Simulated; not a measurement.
# Mg4Br7, BLYP: a self-consistent calculation at fixed positions

Program: an electronic-structure code (development build), plane waves with its own PAW datasets. The cell is a crystal's, with a point defect. It was generated, and needn't be a real material.

## Input

Lengths are in Å, energies in eV and positions fractional. Keys for the starting density, mixing and convergence are left out.

```yaml
crystal:
  lattice:
    - [5.600775, 3.250727, 0.021171]
    - [-3.74014, 6.512349, 0.022608]
    - [0.008106, 0.026126, 6.167204]
  atoms:
    - { symbol: Mg, position: [0.029522, 0.008993, 0.977424] }
    - { symbol: Mg, position: [0.998905, 0.493194, 0.986191] }
    - { symbol: Mg, position: [0.497041, 0.21892, 0.996037] }
    - { symbol: Mg, position: [0.512341, 0.734708, 0.982258] }
    - { symbol: Br, position: [0.178157, 0.255877, 0.249478] }
    - { symbol: Br, position: [0.169149, 0.759183, 0.246958] }
    - { symbol: Br, position: [0.687081, 0.991764, 0.263728] }
    - { symbol: Br, position: [0.666639, 0.505696, 0.24409] }
    - { symbol: Br, position: [0.334975, 0.986632, 0.749194] }
    - { symbol: Br, position: [0.345694, 0.501082, 0.766019] }
    - { symbol: Br, position: [0.839245, 0.753748, 0.762375] }
kpoints:
  mp_grid: { grid: [3, 3, 3], shift: [0.5, 0.5, 0.0] }
magnetization:
  spin_polarized: false
scf:
  occupations: { method: cold, width: 0.0959 }
  lower_state_search: "off"
hamiltonian:
  pseudopotentials: { kind: paw }
  xc: blyp
basis:
  ecutwfc: 420
```

## Result

- Free energy: -27284.6855 eV per cell, -2480.4260 eV per atom (its zero depends on the PAW datasets)
- Energy extrapolated to zero smearing: -27284.6831 eV per cell
- Valence electrons: 89
- k-points at the start of the run: 14
- Spin: not polarised

Electrons near each atom are the smooth valence density's integral over a sphere (radii in Å: Mg 1.40, Br 1.40). The spheres may overlap, only waves up to 11 Å⁻¹ are summed, and the values aren't ionic charges.

| Atom | Electrons |
|---|---|
| Mg 1 | 8.97 |
| Mg 2 | 8.89 |
| Mg 3 | 8.89 |
| Mg 4 | 9.08 |
| Br 5 | 6.16 |
| Br 6 | 6.16 |
| Br 7 | 6.12 |
| Br 8 | 6.15 |
| Br 9 | 6.21 |
| Br 10 | 6.19 |
| Br 11 | 6.20 |

Long-wave Fourier components of the smooth valence density, as its integral over the cell times exp(-iG·r), in electrons:

| h k l | d, Å | Re | Im |
|---|---|---|---|
| 0 1 0 | 7.510 | 1.12 | 6.42 |
| 1 0 0 | 6.476 | -3.04 | -5.77 |
| 0 0 1 | 6.167 | 35.9 | -2.72 |
| 1 1 0 | 4.915 | -5.19 | 0.05 |
| 1 -1 0 | 4.893 | 5.31 | -3.13 |
| 0 1 1 | 4.780 | -5.91 | 0.14 |
| 0 1 -1 | 4.752 | 5.18 | -0.67 |
| 1 0 1 | 4.480 | 4.04 | -3.35 |
| 1 0 -1 | 4.451 | -4.23 | 0.62 |
| 1 1 1 | 3.860 | -2.24 | -4.89 |
| 1 -1 1 | 3.835 | 2.16 | 1.97 |
| 1 -1 -1 | 3.831 | -1.00 | -4.07 |
| 1 1 -1 | 3.827 | -0.78 | 0.32 |
| 0 2 0 | 3.755 | 4.57 | -2.98 |

This state isn't known to be the ground state.
